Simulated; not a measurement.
# Li4Pt2, r2SCAN: a self-consistent calculation at fixed positions

Program: an electronic-structure code (development build), plane waves with its own PAW datasets. The cell is strained, with displaced atoms. It was generated, and needn't be a real material.

## Input

Lengths are in Å, energies in eV and positions fractional. Keys for the starting density, mixing and convergence are left out.

```yaml
crystal:
  lattice:
    - [4.216813, 0.058433, 0.050042]
    - [-2.026168, 3.766814, 2.775745]
    - [2.089436, -3.647053, 2.661716]
  atoms:
    - { symbol: Li, position: [0.34623, 0.07197, 0.402018] }
    - { symbol: Li, position: [0.337692, 0.579963, 0.907795] }
    - { symbol: Li, position: [0.630606, 0.441832, 0.086197] }
    - { symbol: Li, position: [0.631133, 0.890585, 0.604416] }
    - { symbol: Pt, position: [0.031508, 0.009911, 0.975737] }
    - { symbol: Pt, position: [0.963312, 0.479618, 0.492968] }
kpoints:
  mp_grid: { grid: [5, 4, 4], shift: [0.5, 0.0, 0.5] }
magnetization:
  spin_polarized: false
scf:
  occupations: { method: fermi_dirac, width: 0.1005 }
  lower_state_search: "off"
hamiltonian:
  pseudopotentials: { kind: paw }
  xc: r2scan
basis:
  ecutwfc: 500
```

## Result

- Free energy: -25897.0904 eV per cell, -4316.1817 eV per atom (its zero depends on the PAW datasets)
- Energy extrapolated to zero smearing: -25897.0599 eV per cell
- Valence electrons: 48
- k-points at the start of the run: 40
- Spin: not polarised

Electrons near each atom are the smooth valence density's integral over a sphere (radii in Å: Li 1.40, Pt 1.40). The spheres may overlap, only waves up to 11 Å⁻¹ are summed, and the values aren't ionic charges.

| Atom | Electrons |
|---|---|
| Li 1 | 2.83 |
| Li 2 | 2.87 |
| Li 3 | 2.85 |
| Li 4 | 2.89 |
| Pt 5 | 16.98 |
| Pt 6 | 16.97 |

Long-wave Fourier components of the smooth valence density, as its integral over the cell times exp(-iG·r), in electrons:

| h k l | d, Å | Re | Im |
|---|---|---|---|
| 0 1 0 | 4.486 | -0.22 | -1.99 |
| 0 0 1 | 4.304 | 0.04 | 1.69 |
| 0 1 -1 | 3.732 | 21.8 | -1.70 |
| 1 0 0 | 3.713 | 20.1 | -0.04 |
| 1 -1 1 | 3.629 | 21.8 | 1.95 |
| 1 0 1 | 3.367 | 0.25 | -3.88 |
| 1 -1 0 | 3.294 | 0.37 | -2.72 |
| 0 1 1 | 2.716 | 12.6 | 2.43 |
| 1 1 0 | 2.562 | 0.10 | -6.08 |
| 1 -2 1 | 2.477 | -0.69 | 1.65 |
| 1 0 -1 | 2.463 | -0.27 | -4.55 |
| 1 -1 2 | 2.442 | 0.53 | -1.01 |
| 0 2 -1 | 2.300 | 0.95 | -3.72 |
| 0 2 0 | 2.243 | 18.4 | 1.02 |

This state isn't known to be the ground state.
